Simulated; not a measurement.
# Cr2F12Mg2, PBE +U: a self-consistent calculation at fixed positions

Program: an electronic-structure code (development build), plane waves with its own PAW datasets. The cell matches entry 1525281 of the Crystallography Open Database, at 1.026 times its volume per atom.

## Input

Lengths are in Å, energies in eV and positions fractional. Keys for the starting density, mixing and convergence are left out.

```yaml
crystal:
  lattice:
    - [2.56755551, 1.4823838, 4.41895923]
    - [-2.56755551, 1.4823838, 4.41895923]
    - [0.0, -5.92951502, 8.83791845]
  atoms:
    - { symbol: Cr, position: [0.0, 0.0, 0.0] }
    - { symbol: Cr, position: [0.0, 0.0, 0.5] }
    - { symbol: F, position: [0.245, 0.655, 0.43] }
    - { symbol: F, position: [0.245, 0.655, 0.93] }
    - { symbol: F, position: [0.86, 0.245, 0.3275] }
    - { symbol: F, position: [0.86, 0.245, 0.8275] }
    - { symbol: F, position: [0.655, 0.86, 0.1225] }
    - { symbol: F, position: [0.655, 0.86, 0.6225] }
    - { symbol: F, position: [0.755, 0.345, 0.07] }
    - { symbol: F, position: [0.755, 0.345, 0.57] }
    - { symbol: F, position: [0.14, 0.755, 0.1725] }
    - { symbol: F, position: [0.14, 0.755, 0.6725] }
    - { symbol: F, position: [0.345, 0.14, 0.3775] }
    - { symbol: F, position: [0.345, 0.14, 0.8775] }
    - { symbol: Mg, position: [0.5, 0.5, 0.25] }
    - { symbol: Mg, position: [0.5, 0.5, 0.75] }
kpoints:
  mp_grid: { grid: [4, 4, 2], shift: [0.0, 0.0, 0.5] }
magnetization:
  spin_polarized: true
scf:
  occupations: { method: fermi_dirac }
hamiltonian:
  pseudopotentials: { kind: paw }
  xc: pbe
  hubbard:
    projectors: all-electron-ortho-atomic
    sites: [{ species: Cr, l: d, u_eff: 1.54 }]
basis:
  ecutwfc: 420
```

## Result

- Free energy: -20313.5632 eV per cell, -1269.5977 eV per atom (its zero depends on the PAW datasets)
- Energy extrapolated to zero smearing: -20313.5401 eV per cell
- Valence electrons: 132
- k-points at the start of the run: 16
- Spin: collinear
- Total spin moment of the cell: about 4.0 μB

Electrons near each atom are the smooth valence density's integral over a sphere (radii in Å: Cr 1.40, F 0.96, Mg 1.40). The spheres may overlap, only waves up to 11 Å⁻¹ are summed, and the values aren't ionic charges. The spin moments are the program's own, from other spheres that don't overlap.

| Atom | Electrons | Spin moment, μB |
|---|---|---|
| Cr 1 | 14.59 | 1.67 |
| Cr 2 | 14.59 | 1.67 |
| F 3 | 6.73 | 0.00 |
| F 4 | 6.73 | 0.00 |
| F 5 | 6.73 | 0.00 |
| F 6 | 6.73 | 0.00 |
| F 7 | 6.73 | 0.00 |
| F 8 | 6.73 | 0.00 |
| F 9 | 6.73 | 0.00 |
| F 10 | 6.73 | 0.00 |
| F 11 | 6.73 | 0.00 |
| F 12 | 6.73 | 0.00 |
| F 13 | 6.73 | 0.00 |
| F 14 | 6.73 | 0.00 |
| Mg 15 | 9.88 | 0.00 |
| Mg 16 | 9.88 | 0.00 |

Long-wave Fourier components of the smooth valence density, as its integral over the cell times exp(-iG·r), in electrons:

| h k l | d, Å | Re | Im |
|---|---|---|---|
| 1 1 2 | 4.419 | 10.6 | 0.00 |
| 0 0 2 | 4.216 | 8.25 | 0.00 |
| 1 0 0 | 4.216 | 8.25 | 0.00 |
| 0 1 0 | 4.216 | 8.25 | 0.00 |
| 1 1 0 | 3.693 | 49.8 | 0.00 |
| 1 0 2 | 3.693 | 49.8 | 0.00 |
| 0 1 2 | 3.693 | 49.8 | 0.00 |
| 1 2 2 | 2.657 | 18.1 | 0.00 |
| 2 1 2 | 2.657 | 18.1 | 0.00 |
| 1 1 4 | 2.657 | 18.1 | 0.00 |
| 0 1 -2 | 2.568 | 3.34 | 0.00 |
| 1 0 -2 | 2.568 | 3.34 | 0.00 |
| 1 -1 0 | 2.568 | 3.34 | 0.00 |
| 2 2 2 | 2.277 | 1.87 | 0.00 |

This state isn't known to be the ground state.
